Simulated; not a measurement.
# Sm2Sb2, PBE: a self-consistent calculation at fixed positions

Program: an electronic-structure code (development build), plane waves with its own PAW datasets. The cell matches entry 9008720 of the Crystallography Open Database, at 1.016 times its volume per atom.

## Input

Lengths are in Å, energies in eV and positions fractional. Keys for the starting density, mixing and convergence are left out.

```yaml
crystal:
  lattice:
    - [3.15267605, 3.15267605, 6.3053521]
    - [6.3053521, 3.15267605, 3.15267605]
    - [3.15267605, 6.3053521, 3.15267605]
  atoms:
    - { symbol: Sm, position: [0.0, 0.0, 0.0], spin: 5.0 }
    - { symbol: Sm, position: [0.5, 0.5, 0.5], spin: -5.0 }
    - { symbol: Sb, position: [0.25, 0.25, 0.25], spin: 0.0 }
    - { symbol: Sb, position: [0.75, 0.75, 0.75], spin: 0.0 }
kpoints:
  mp_grid: { grid: [5, 5, 5], shift: [0.5, 0.5, 0.5] }
magnetization:
  spin_polarized: true
scf:
  occupations: { method: fermi_dirac, width: 0.0172 }
hamiltonian:
  pseudopotentials: { kind: paw }
  xc: pbe
basis:
  ecutwfc: 420
```

## Result

- Free energy: -29461.8072 eV per cell, -7365.4518 eV per atom (its zero depends on the PAW datasets)
- Energy extrapolated to zero smearing: -29461.8005 eV per cell
- Valence electrons: 62
- k-points at the start of the run: 19
- Spin: collinear
- Total spin moment of the cell: about 0.0 μB

Electrons near each atom are the smooth valence density's integral over a sphere (radii in Å: Sm 1.40, Sb 1.40). The spheres may overlap, only waves up to 11 Å⁻¹ are summed, and the values aren't ionic charges. The spin moments are the program's own, from other spheres that don't overlap.

| Atom | Electrons | Spin moment, μB |
|---|---|---|
| Sm 1 | 13.72 | 5.52 |
| Sm 2 | 13.72 | -5.52 |
| Sb 3 | 13.26 | 0.00 |
| Sb 4 | 13.26 | 0.00 |

Long-wave Fourier components of the smooth valence density, as its integral over the cell times exp(-iG·r), in electrons:

| h k l | d, Å | Re | Im |
|---|---|---|---|
| 1 0 1 | 3.640 | -0.20 | 0.00 |
| 0 1 1 | 3.640 | -0.20 | 0.00 |
| 1 1 0 | 3.640 | -0.20 | 0.00 |
| 2 2 2 | 3.640 | -0.19 | 0.00 |
| 1 1 2 | 3.153 | 36.7 | 0.00 |
| 1 2 1 | 3.153 | 36.7 | 0.00 |
| 2 1 1 | 3.153 | 36.7 | 0.00 |
| 0 1 -1 | 2.229 | 25.5 | 0.00 |
| 1 0 -1 | 2.229 | 25.5 | 0.00 |
| 1 -1 0 | 2.229 | 25.5 | 0.00 |
| 2 3 3 | 2.229 | 25.5 | 0.00 |
| 3 2 3 | 2.229 | 25.5 | 0.00 |
| 3 3 2 | 2.229 | 25.5 | 0.00 |
| 2 1 3 | 1.901 | -1.41 | 0.00 |

This state isn't known to be the ground state. An open f shell has many self-consistent states, and a run often ends in a higher one.
